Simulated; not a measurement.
# Mg2Mo2N4, PBEsol with spin-orbit coupling: a self-consistent calculation at fixed positions

Program: an electronic-structure code (development build), plane waves with its own PAW datasets. The cell is strained, with displaced atoms. It was generated, and needn't be a real material.

## Input

Lengths are in Å, energies in eV and positions fractional. Keys for the starting density, mixing and convergence are left out.

```yaml
crystal:
  lattice:
    - [2.987216, 0.009152, -0.00222]
    - [-1.485676, 2.568235, 0.003458]
    - [-0.008047, 0.009825, 10.819424]
  atoms:
    - { symbol: Mg, position: [0.988036, 0.986597, 0.015798] }
    - { symbol: Mg, position: [0.061359, 0.025912, 0.523683] }
    - { symbol: Mo, position: [0.272471, 0.612399, 0.756331], spin: 2, spin_axis: [-0.00074, 0.00091, 1.0] }
    - { symbol: Mo, position: [0.715465, 0.392355, 0.245951], spin: 2, spin_axis: [-0.00074, 0.00091, 1.0] }
    - { symbol: "N", position: [0.366831, 0.59551, 0.139626] }
    - { symbol: "N", position: [0.693548, 0.387377, 0.62765] }
    - { symbol: "N", position: [0.297892, 0.712934, 0.353395] }
    - { symbol: "N", position: [0.637212, 0.287011, 0.863892] }
kpoints:
  mp_grid: { grid: [7, 7, 2], shift: [0.5, 0.0, 0.5] }
magnetization:
  noncollinear: true
  spin_orbit: true
scf:
  occupations: { method: fermi_dirac, width: 0.0279 }
hamiltonian:
  pseudopotentials: { kind: paw_fr }
  xc: pbesol
basis:
  ecutwfc: 420
```

## Result

- Free energy: -15140.5055 eV per cell, -1892.5632 eV per atom (its zero depends on the PAW datasets)
- Energy extrapolated to zero smearing: -15140.5048 eV per cell
- Valence electrons: 68
- k-points at the start of the run: 98
- Spin: spinor wavefunctions, with every site's spin moment under 0.01 μB

Electrons near each atom are the smooth valence density's integral over a sphere (radii in Å: Mg 1.40, Mo 1.40, N 1.02). The spheres may overlap, only waves up to 11 Å⁻¹ are summed, and the values aren't ionic charges.

| Atom | Electrons |
|---|---|
| Mg 1 | 9.43 |
| Mg 2 | 9.62 |
| Mo 3 | 13.14 |
| Mo 4 | 13.61 |
| N 5 | 5.17 |
| N 6 | 5.00 |
| N 7 | 4.98 |
| N 8 | 4.98 |

Long-wave Fourier components of the smooth valence density, as the integral over the cell of the density times exp(-iG·r), in electrons:

| h k l | d, Å | Re | Im |
|---|---|---|---|
| 0 0 1 | 10.819 | 0.89 | 0.01 |
| 0 0 2 | 5.410 | -8.61 | -4.09 |
| 0 0 3 | 3.607 | -1.49 | 2.49 |
| 0 0 4 | 2.705 | 13.5 | -8.02 |
| 1 0 0 | 2.590 | 4.57 | -2.07 |
| 1 -1 0 | 2.576 | 1.87 | -2.61 |
| 0 1 0 | 2.573 | -2.85 | -0.64 |
| 1 0 -1 | 2.519 | -6.09 | 1.89 |
| 1 0 1 | 2.519 | 4.34 | 3.45 |
| 1 -1 -1 | 2.508 | 4.87 | 3.40 |
| 1 -1 1 | 2.505 | -2.15 | 2.25 |
| 0 1 1 | 2.504 | -1.02 | 1.21 |
| 0 1 -1 | 2.502 | 0.51 | -0.29 |
| 1 0 -2 | 2.337 | 13.3 | 1.64 |

This state isn't known to be the ground state.
